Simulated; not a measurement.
# Gd2Mn2Si2, HSE06: a self-consistent calculation at fixed positions

Program: an electronic-structure code (development build), plane waves with its own PAW datasets. The cell is strained, with displaced atoms. It was generated, and needn't be a real material.

## Input

Lengths are in Å, energies in eV and positions fractional. Keys for the starting density, mixing and convergence are left out.

```yaml
crystal:
  lattice:
    - [4.153639, -0.00032, -0.00256]
    - [-0.00032, 4.164503, 0.000198]
    - [-0.004564, 0.000353, 7.448687]
  atoms:
    - { symbol: Gd, position: [0.238761, 0.255225, 0.678668], spin: 7.0 }
    - { symbol: Gd, position: [0.773091, 0.776541, 0.348394], spin: 7.0 }
    - { symbol: Mn, position: [0.757522, 0.251295, 0.00952], spin: 4.5 }
    - { symbol: Mn, position: [0.262838, 0.770945, 0.001735], spin: 4.5 }
    - { symbol: Si, position: [0.246248, 0.221417, 0.224027] }
    - { symbol: Si, position: [0.717748, 0.708672, 0.792882] }
kpoints:
  mp_grid: { grid: [3, 3, 1], shift: [0, 0, 0] }
magnetization:
  spin_polarized: true
scf:
  occupations: { method: cold, width: 0.0287 }
  lower_state_search: full
hamiltonian:
  pseudopotentials: { kind: paw }
  xc: hse06
basis:
  ecutwfc: 420
```

## Result

The hybrid ran on the mesh above. Its density was then corrected to a 4×4×3 mesh, by adding the change that a PBE run showed between the two meshes.

- Free energy: -27741.5075 eV per cell, -4623.5846 eV per atom (its zero depends on the PAW datasets)
- Energy extrapolated to zero smearing: -27741.5075 eV per cell
- Valence electrons: 74
- k-points at the start of the run: 5
- Spin: collinear
- Total spin moment of the cell: about 15.5 μB

Electrons near each atom are the smooth valence density's integral over a sphere (radii in Å: Gd 1.40, Mn 1.40, Si 1.40). The spheres may overlap, only waves up to 11 Å⁻¹ are summed, and the values aren't ionic charges. The spin moments are the program's own, from other spheres that don't overlap.

| Atom | Electrons | Spin moment, μB |
|---|---|---|
| Gd 1 | 15.65 | 7.16 |
| Gd 2 | 15.63 | 7.15 |
| Mn 3 | 14.23 | -4.01 |
| Mn 4 | 14.22 | 3.96 |
| Si 5 | 3.41 | -0.06 |
| Si 6 | 3.45 | -0.06 |

Long-wave Fourier components of the smooth valence density, as its integral over the cell times exp(-iG·r), in electrons:

| h k l | d, Å | Re | Im |
|---|---|---|---|
| 0 0 1 | 7.449 | 13.0 | 0.33 |
| 0 1 0 | 4.165 | 3.08 | -0.36 |
| 1 0 0 | 4.154 | 2.01 | -0.10 |
| 0 0 2 | 3.724 | 8.02 | 0.73 |
| 0 1 1 | 3.635 | 16.9 | -4.39 |
| 0 1 -1 | 3.635 | -16.2 | 1.20 |
| 1 0 -1 | 3.630 | -19.5 | -0.41 |
| 1 0 1 | 3.626 | 15.7 | -2.57 |
| 1 -1 0 | 2.941 | 1.86 | 0.91 |
| 1 1 0 | 2.941 | -1.50 | -0.73 |
| 0 1 2 | 2.776 | -17.2 | 4.50 |
| 0 1 -2 | 2.776 | 19.0 | 1.44 |
| 1 0 -2 | 2.775 | 15.2 | 2.29 |
| 1 0 2 | 2.771 | -17.3 | 3.53 |

This state isn't known to be the ground state.
